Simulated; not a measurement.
# Ho2N2, PBE: a self-consistent calculation at fixed positions

Program: an electronic-structure code (development build), plane waves with its own PAW datasets. The cell is strained, with displaced atoms. It was generated, and needn't be a real material.

## Input

Lengths are in Å, energies in eV and positions fractional. Keys for the starting density, mixing and convergence are left out.

```yaml
crystal:
  lattice:
    - [-2.476858, 4.920719, 2.488217]
    - [2.520221, 0.026009, 2.479561]
    - [2.541382, 2.490197, 0.004848]
  atoms:
    - { symbol: Ho, position: [0.034241, 0.969725, 0.019964], spin: 4.0 }
    - { symbol: Ho, position: [0.521965, 0.598036, 0.979567], spin: -4.0 }
    - { symbol: "N", position: [0.296018, 0.768381, 0.495531], spin: 0.0 }
    - { symbol: "N", position: [0.801267, 0.346488, 0.437038], spin: 0.0 }
kpoints:
  mp_grid: { grid: [3, 6, 6], shift: [0.0, 0.5, 0.5] }
magnetization:
  spin_polarized: true
  magnetic_field: -11.04
scf:
  occupations: { method: fermi_dirac, width: 0.1238 }
hamiltonian:
  pseudopotentials: { kind: paw }
  xc: pbe
basis:
  ecutwfc: 420
```

## Result

- Free energy: -23412.0728 eV per cell, -5853.0182 eV per atom (its zero depends on the PAW datasets)
- Energy extrapolated to zero smearing: -23412.0162 eV per cell
- Valence electrons: 52
- k-points at the start of the run: 54
- Spin: collinear
- Total spin moment of the cell: about 0.0 μB

Electrons near each atom are the smooth valence density's integral over a sphere (radii in Å: Ho 1.40, N 1.02). The spheres may overlap, only waves up to 11 Å⁻¹ are summed, and the values aren't ionic charges. The spin moments are the program's own, from other spheres that don't overlap.

| Atom | Electrons | Spin moment, μB |
|---|---|---|
| Ho 1 | 19.02 | -3.79 |
| Ho 2 | 18.94 | 3.80 |
| N 3 | 4.81 | 0.01 |
| N 4 | 4.80 | -0.01 |

Long-wave Fourier components of the smooth valence density, as its integral over the cell times exp(-iG·r), in electrons:

| h k l | d, Å | Re | Im |
|---|---|---|---|
| 1 0 0 | 5.722 | -0.09 | -1.42 |
| 0 1 1 | 3.044 | 2.01 | 7.19 |
| 1 0 1 | 2.994 | 0.43 | -4.48 |
| 0 1 0 | 2.986 | 0.60 | 10.9 |
| 1 1 1 | 2.894 | 17.5 | -6.68 |
| 0 0 1 | 2.887 | 19.5 | -1.38 |
| 2 0 0 | 2.861 | 18.9 | -5.11 |
| 1 -1 0 | 2.854 | 17.0 | 0.50 |
| 1 -1 -1 | 2.520 | 28.2 | -0.17 |
| 1 1 0 | 2.479 | 24.4 | -11.8 |
| 2 0 1 | 2.469 | 26.5 | -10.0 |
| 1 0 -1 | 2.297 | -0.56 | 2.39 |
| 2 1 1 | 2.283 | 1.92 | 3.94 |
| 2 -1 0 | 2.268 | -0.35 | -10.1 |

This state isn't known to be the ground state. An open f shell has many self-consistent states, and a run often ends in a higher one.
